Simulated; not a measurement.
# SbNiTb, HSE06: a self-consistent calculation at fixed positions

Program: an electronic-structure code (development build), plane waves with its own PAW datasets. The cell matches entry 1537829 of the Crystallography Open Database, at 0.983 times its volume per atom.

## Input

Lengths are in Å, energies in eV and positions fractional. Keys for the starting density, mixing and convergence are left out.

```yaml
crystal:
  lattice:
    - [0.0, 3.145813, 3.145813]
    - [3.145813, 0.0, 3.145813]
    - [3.145813, 3.145813, 0.0]
  atoms:
    - { symbol: Sb, position: [0.0, 0.0, 0.0] }
    - { symbol: Ni, position: [0.25, 0.25, 0.25] }
    - { symbol: Tb, position: [0.5, 0.5, 0.5] }
kpoints:
  mp_grid: { grid: [3, 3, 3], shift: [0, 0, 0] }
magnetization:
  spin_polarized: false
scf:
  occupations: { method: cold, width: 0.0495 }
hamiltonian:
  pseudopotentials: { kind: paw }
  xc: hse06
basis:
  ecutwfc: 420
```

## Result

The hybrid ran on the mesh above. Its free energy and density were then corrected to a 5×5×5 mesh, by adding the change that a PBE run showed between the two meshes.

- Free energy: -22267.8852 eV per cell, -7422.6284 eV per atom (its zero depends on the PAW datasets)
- Valence electrons: 52
- Spin: not polarised

Electrons near each atom are the smooth valence density's integral over a sphere (radii in Å: Sb 1.40, Ni 1.38, Tb 1.40). The spheres may overlap, only waves up to 11 Å⁻¹ are summed, and the values aren't ionic charges.

| Atom | Electrons |
|---|---|
| Sb 1 | 13.31 |
| Ni 2 | 17.92 |
| Tb 3 | 16.86 |

Long-wave Fourier components of the smooth valence density, as its integral over the cell times exp(-iG·r), in electrons:

| h k l | d, Å | Re | Im |
|---|---|---|---|
| 0 0 1 | 3.632 | -2.85 | -14.9 |
| 0 1 0 | 3.632 | -2.85 | -14.9 |
| 1 0 0 | 3.632 | -2.85 | -14.9 |
| 1 1 1 | 3.632 | -2.85 | 14.9 |
| 0 1 1 | 3.146 | 7.14 | 0.00 |
| 1 0 1 | 3.146 | 7.14 | 0.00 |
| 1 1 0 | 3.146 | 7.14 | 0.00 |
| 0 1 -1 | 2.224 | 26.7 | 0.00 |
| 1 0 -1 | 2.224 | 26.7 | 0.00 |
| 1 1 2 | 2.224 | 26.7 | 0.00 |
| 1 2 1 | 2.224 | 26.7 | 0.00 |
| 1 -1 0 | 2.224 | 26.7 | 0.00 |
| 2 1 1 | 2.224 | 26.7 | 0.00 |
| 0 1 2 | 1.897 | -1.61 | 9.97 |

A later search on this cell and these settings reached a lower state, so the state above isn't the ground state.
